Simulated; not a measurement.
# Th3N4, LDA: a self-consistent calculation at fixed positions

Program: an electronic-structure code (development build), plane waves with its own PAW datasets. The cell is a known structure type with other elements put in, at an estimated volume, with no exact symmetry. It was generated, and needn't be a real material.

## Input

Lengths are in Å, energies in eV and positions fractional. Keys for the starting density, mixing and convergence are left out.

```yaml
crystal:
  lattice:
    - [0.84217779, -1.78959864, -3.37162453]
    - [0.0329292, 2.03522109, -3.40702244]
    - [9.06294307, 1.86820498, 3.32538403]
  atoms:
    - { symbol: Th, position: [0.23962, 0.201884, 0.667588] }
    - { symbol: Th, position: [0.782577, 0.806717, 0.333496] }
    - { symbol: "N", position: [0.127933, 0.159284, 0.412598] }
    - { symbol: "N", position: [0.86084, 0.866441, 0.589354] }
    - { symbol: Th, position: [0.008113, 0.982209, 0.997495] }
    - { symbol: "N", position: [0.389929, 0.393359, 0.171775] }
    - { symbol: "N", position: [0.601589, 0.63143, 0.827653] }
kpoints:
  mp_grid: { grid: [5, 5, 2], shift: [0.5, 0.5, 0.5] }
magnetization:
  spin_polarized: false
scf:
  occupations: { method: fermi_dirac }
  lower_state_search: "off"
hamiltonian:
  pseudopotentials: { kind: paw }
  xc: lda
basis:
  ecutwfc: 420
```

## Result

- Free energy: -40121.9914 eV per cell, -5731.7131 eV per atom (its zero depends on the PAW datasets)
- Energy extrapolated to zero smearing: -40121.9485 eV per cell
- Valence electrons: 56
- k-points at the start of the run: 25
- Spin: not polarised

Electrons near each atom are the smooth valence density's integral over a sphere (radii in Å: Th 1.40, N 1.02). The spheres may overlap, only waves up to 11 Å⁻¹ are summed, and the values aren't ionic charges.

| Atom | Electrons |
|---|---|
| Th 1 | 8.67 |
| Th 2 | 8.65 |
| N 3 | 4.86 |
| N 4 | 4.87 |
| Th 5 | 8.40 |
| N 6 | 4.60 |
| N 7 | 4.62 |

Long-wave Fourier components of the smooth valence density, as its integral over the cell times exp(-iG·r), in electrons:

| h k l | d, Å | Re | Im |
|---|---|---|---|
| 0 0 1 | 9.613 | -3.79 | 0.26 |
| 0 0 2 | 4.806 | -1.13 | 0.21 |
| 0 1 0 | 3.399 | 7.02 | 0.51 |
| 1 1 -1 | 3.386 | 4.46 | 0.29 |
| 1 0 0 | 3.351 | 5.11 | -0.31 |
| 1 1 0 | 3.343 | -4.07 | 1.11 |
| 0 1 -1 | 3.322 | -3.47 | 0.57 |
| 1 0 -1 | 3.269 | -4.03 | 0.24 |
| 0 0 3 | 3.204 | 6.65 | 0.06 |
| 0 1 1 | 3.098 | -4.03 | 1.48 |
| 1 0 1 | 3.068 | -2.98 | -1.01 |
| 1 1 -2 | 3.063 | -2.61 | 0.09 |
| 1 1 1 | 2.969 | 14.0 | -0.55 |
| 0 1 -2 | 2.932 | 12.0 | -0.14 |

This state isn't known to be the ground state.
